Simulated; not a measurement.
# Ta, LDA: a self-consistent calculation at fixed positions

Program: an electronic-structure code (development build), plane waves with its own PAW datasets. The system is an isolated atom, molecule or cluster in a periodic box.

## Input

Lengths are in Å, energies in eV and positions fractional. Keys for the starting density, mixing and convergence are left out.

```yaml
crystal:
  lattice:
    - [11.952895, 0.0, 0.0]
    - [0.0, 9.521194, 0.0]
    - [0.0, 0.0, 10.170999]
  atoms:
    - { symbol: Ta, position: [0.524042, 0.948059, 0.971129] }
kpoints:
  mp_grid: { grid: [1, 1, 1], shift: [0.0, 0.0, 0.0] }
magnetization:
  spin_polarized: false
scf:
  occupations: { method: fermi_dirac }
  lower_state_search: "off"
hamiltonian:
  pseudopotentials: { kind: paw }
  xc: lda
basis:
  ecutwfc: 420
```

## Result

- Free energy: -9672.4248 eV per cell, -9672.4248 eV per atom (its zero depends on the PAW datasets)
- Energy extrapolated to zero smearing: -9672.1194 eV per cell
- Valence electrons: 13
- k-points at the start of the run: 1
- Spin: not polarised

Electrons near each atom are the smooth valence density's integral over a sphere (radii in Å: Ta 1.40). The spheres may overlap, only waves up to 11 Å⁻¹ are summed, and the values aren't ionic charges.

| Atom | Electrons |
|---|---|
| Ta 1 | 10.72 |

Long-wave Fourier components of the smooth valence density, as its integral over the cell times exp(-iG·r), in electrons:

| h k l | d, Å | Re | Im |
|---|---|---|---|
| 1 0 0 | 11.953 | -12.2 | 1.85 |
| 0 0 1 | 10.171 | 11.8 | 2.17 |
| 0 1 0 | 9.521 | 11.3 | 3.82 |
| 1 0 1 | 7.746 | -11.4 | -0.35 |
| 1 0 -1 | 7.746 | -10.8 | 3.73 |
| 1 1 0 | 7.447 | -11.1 | -1.97 |
| 1 -1 0 | 7.447 | -10.0 | 5.19 |
| 0 1 1 | 6.951 | 9.69 | 5.39 |
| 0 1 -1 | 6.951 | 11.0 | 1.60 |
| 1 1 1 | 6.009 | -9.89 | -3.69 |
| 1 1 -1 | 6.009 | -10.6 | 0.06 |
| 1 -1 1 | 6.009 | -10.1 | 3.08 |
| 1 -1 -1 | 6.009 | -8.35 | 6.47 |
| 2 0 0 | 5.976 | 10.1 | -3.14 |

This state isn't known to be the ground state.
